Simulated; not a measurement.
# Ca2Cu4O6, a composed functional: a self-consistent calculation at fixed positions

Program: an electronic-structure code (development build), plane waves with its own PAW datasets. The cell is a slab in vacuum. It was generated, and needn't be a real material.

## Input

Lengths are in Å, energies in eV and positions fractional. Keys for the starting density, mixing and convergence are left out.

```yaml
crystal:
  lattice:
    - [3.424267, 0.0, 0.0]
    - [0.278431, 9.981101, 0.0]
    - [0.0, 0.0, 19.53199446]
  atoms:
    - { symbol: Ca, position: [0.316985, 0.253738, 0.55838915] }
    - { symbol: Ca, position: [0.615489, 0.75997, 0.45946026] }
    - { symbol: Cu, position: [0.854424, 0.084506, 0.43518341] }
    - { symbol: Cu, position: [0.905218, 0.418055, 0.44315697] }
    - { symbol: Cu, position: [0.116924, 0.593413, 0.5614922] }
    - { symbol: Cu, position: [0.169695, 0.896286, 0.55414129] }
    - { symbol: O, position: [0.901534, 0.09331, 0.56481659] }
    - { symbol: O, position: [0.83721, 0.426554, 0.55393014] }
    - { symbol: O, position: [0.114448, 0.572496, 0.45830019] }
    - { symbol: O, position: [0.141091, 0.922257, 0.45410067] }
    - { symbol: O, position: [0.571009, 0.238269, 0.4604149] }
    - { symbol: O, position: [0.412455, 0.744318, 0.5637869] }
kpoints:
  mp_grid: { grid: [5, 2, 1], shift: [0.5, 0.0, 0.0] }
magnetization:
  spin_polarized: false
scf:
  occupations: { method: fermi_dirac }
  lower_state_search: "off"
hamiltonian:
  pseudopotentials: { kind: paw }
  xc: { exchange: rpbe, correlation: vwn5 }
efield:
  axis: 3
  dipole_correction: true
basis:
  ecutwfc: 420
```

## Result

- Free energy: -33796.9365 eV per cell, -2816.4114 eV per atom (its zero depends on the PAW datasets)
- Energy extrapolated to zero smearing: -33796.7110 eV per cell
- Valence electrons: 132
- k-points at the start of the run: 6
- Spin: not polarised

Electrons near each atom are the smooth valence density's integral over a sphere (radii in Å: Ca 1.40, Cu 1.40, O 0.95). The spheres may overlap, only waves up to 11 Å⁻¹ are summed, and the values aren't ionic charges.

| Atom | Electrons |
|---|---|
| Ca 1 | 8.70 |
| Ca 2 | 8.64 |
| Cu 3 | 18.62 |
| Cu 4 | 18.71 |
| Cu 5 | 18.80 |
| Cu 6 | 19.04 |
| O 7 | 5.54 |
| O 8 | 5.58 |
| O 9 | 5.68 |
| O 10 | 5.66 |
| O 11 | 5.61 |
| O 12 | 5.77 |

Long-wave Fourier components of the smooth valence density, as its integral over the cell times exp(-iG·r), in electrons:

| h k l | d, Å | Re | Im |
|---|---|---|---|
| 0 0 1 | 19.532 | -123 | 2.38 |
| 0 1 0 | 9.981 | -0.65 | 2.35 |
| 0 0 2 | 9.766 | 97.0 | -3.95 |
| 0 1 1 | 8.888 | -8.19 | -4.37 |
| 0 1 -1 | 8.888 | 9.80 | -0.65 |
| 0 1 2 | 6.980 | 15.2 | 6.02 |
| 0 1 -2 | 6.980 | -17.5 | -0.20 |
| 0 0 3 | 6.511 | -60.0 | 4.15 |
| 0 1 3 | 5.453 | -19.2 | -6.66 |
| 0 1 -3 | 5.453 | 22.5 | 0.00 |
| 0 2 0 | 4.991 | 13.8 | -0.01 |
| 0 0 4 | 4.883 | 18.8 | -2.86 |
| 0 2 1 | 4.835 | -12.1 | -4.40 |
| 0 2 -1 | 4.835 | -13.1 | 3.13 |

This state isn't known to be the ground state.
